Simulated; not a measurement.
# Pd4Y2, PBE: a self-consistent calculation at fixed positions

Program: an electronic-structure code (development build), plane waves with its own PAW datasets. The cell is a known structure type with other elements put in, then strained and with its atoms displaced. It was generated, and needn't be a real material.

## Input

Lengths are in Å, energies in eV and positions fractional. Keys for the starting density, mixing and convergence are left out.

```yaml
crystal:
  lattice:
    - [0.083097, 3.784635, 3.793772]
    - [3.702827, 0.183294, 3.693575]
    - [3.82942, 3.811031, 0.0567]
  atoms:
    - { symbol: Pd, position: [0.630023, 0.648877, 0.606177] }
    - { symbol: Pd, position: [0.134917, 0.556943, 0.618074] }
    - { symbol: Pd, position: [0.600257, 0.63206, 0.107032] }
    - { symbol: Pd, position: [0.670984, 0.139191, 0.616776] }
    - { symbol: "Y", position: [0.992755, 0.002803, 0.92686] }
    - { symbol: "Y", position: [0.250981, 0.235665, 0.267422] }
kpoints:
  mp_grid: { grid: [4, 4, 4], shift: [0.0, 0.5, 0.5] }
magnetization:
  spin_polarized: false
scf:
  occupations: { method: fermi_dirac }
  lower_state_search: "off"
hamiltonian:
  pseudopotentials: { kind: paw }
  xc: pbe
basis:
  ecutwfc: 420
```

## Result

- Free energy: -35591.8487 eV per cell, -5931.9748 eV per atom (its zero depends on the PAW datasets)
- Energy extrapolated to zero smearing: -35591.8042 eV per cell
- Valence electrons: 94
- k-points at the start of the run: 32
- Spin: not polarised

Electrons near each atom are the smooth valence density's integral over a sphere (radii in Å: Pd 1.40, Y 1.40). The spheres may overlap, only waves up to 11 Å⁻¹ are summed, and the values aren't ionic charges.

| Atom | Electrons |
|---|---|
| Pd 1 | 17.62 |
| Pd 2 | 17.62 |
| Pd 3 | 17.54 |
| Pd 4 | 17.68 |
| Y 5 | 9.14 |
| Y 6 | 9.07 |

Long-wave Fourier components of the smooth valence density, as its integral over the cell times exp(-iG·r), in electrons:

| h k l | d, Å | Re | Im |
|---|---|---|---|
| 1 1 1 | 4.413 | -8.48 | -11.8 |
| 0 0 1 | 4.324 | -15.7 | 15.4 |
| 1 0 0 | 4.284 | -11.6 | 13.9 |
| 0 1 0 | 4.132 | -14.4 | 8.76 |
| 0 1 1 | 3.720 | 4.68 | 4.39 |
| 1 1 0 | 3.713 | -0.74 | -1.95 |
| 1 0 1 | 3.699 | -6.09 | 3.88 |
| 1 1 2 | 2.701 | 6.31 | 0.74 |
| 2 1 1 | 2.678 | 6.41 | -2.68 |
| 1 0 -1 | 2.646 | 7.80 | -5.73 |
| 1 2 1 | 2.610 | 5.82 | 18.1 |
| 0 1 -1 | 2.566 | 7.04 | 2.98 |
| 1 -1 0 | 2.552 | 9.57 | 9.85 |
| 2 1 2 | 2.293 | 22.7 | -4.03 |

This state isn't known to be the ground state.
